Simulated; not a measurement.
# Ti2Ge2Dy2, PBE: a self-consistent calculation at fixed positions

Program: an electronic-structure code (development build), plane waves with its own PAW datasets. The cell is strained, with displaced atoms. It was generated, and needn't be a real material.

## Input

Lengths are in Å, energies in eV and positions fractional. Keys for the starting density, mixing and convergence are left out.

```yaml
crystal:
  lattice:
    - [4.061923, -0.068572, -0.023454]
    - [-0.068572, 3.958507, -0.023555]
    - [-0.044221, -0.044413, 7.567016]
  atoms:
    - { symbol: Ti, position: [0.723556, 0.273445, 0.015072] }
    - { symbol: Ti, position: [0.280412, 0.735275, 0.009838] }
    - { symbol: Ge, position: [0.279222, 0.280296, 0.250404] }
    - { symbol: Ge, position: [0.737382, 0.782597, 0.720381] }
    - { symbol: Dy, position: [0.241057, 0.252422, 0.65389] }
    - { symbol: Dy, position: [0.731733, 0.808129, 0.339911] }
kpoints:
  mp_grid: { grid: [5, 5, 3], shift: [0.5, 0.0, 0.5] }
magnetization:
  spin_polarized: false
scf:
  occupations: { method: fermi_dirac }
  lower_state_search: "off"
hamiltonian:
  pseudopotentials: { kind: paw }
  xc: pbe
basis:
  ecutwfc: 420
```

## Result

- Free energy: -34795.7334 eV per cell, -5799.2889 eV per atom (its zero depends on the PAW datasets)
- Energy extrapolated to zero smearing: -34794.9462 eV per cell
- Valence electrons: 92
- k-points at the start of the run: 38
- Spin: not polarised

Electrons near each atom are the smooth valence density's integral over a sphere (radii in Å: Ti 1.40, Ge 1.40, Dy 1.40). The spheres may overlap, only waves up to 11 Å⁻¹ are summed, and the values aren't ionic charges.

| Atom | Electrons |
|---|---|
| Ti 1 | 10.92 |
| Ti 2 | 10.93 |
| Ge 3 | 13.29 |
| Ge 4 | 13.11 |
| Dy 5 | 17.95 |
| Dy 6 | 18.01 |

Long-wave Fourier components of the smooth valence density, as its integral over the cell times exp(-iG·r), in electrons:

| h k l | d, Å | Re | Im |
|---|---|---|---|
| 0 0 1 | 7.566 | -0.79 | -2.34 |
| 1 0 0 | 4.060 | -7.11 | 0.14 |
| 0 1 0 | 3.957 | 3.16 | -0.94 |
| 0 0 2 | 3.783 | -15.8 | -7.14 |
| 1 0 -1 | 3.595 | -5.31 | -4.86 |
| 1 0 1 | 3.560 | 0.50 | 1.96 |
| 0 1 -1 | 3.524 | -6.75 | -0.75 |
| 0 1 1 | 3.489 | -3.11 | -0.99 |
| 1 -1 0 | 2.883 | 28.4 | 9.07 |
| 1 1 0 | 2.786 | -27.8 | 6.53 |
| 1 0 -2 | 2.784 | 18.3 | 0.89 |
| 1 0 2 | 2.751 | -17.5 | -1.56 |
| 0 1 -2 | 2.751 | 14.7 | -3.34 |
| 0 1 2 | 2.718 | -21.2 | 3.81 |

This state isn't known to be the ground state.
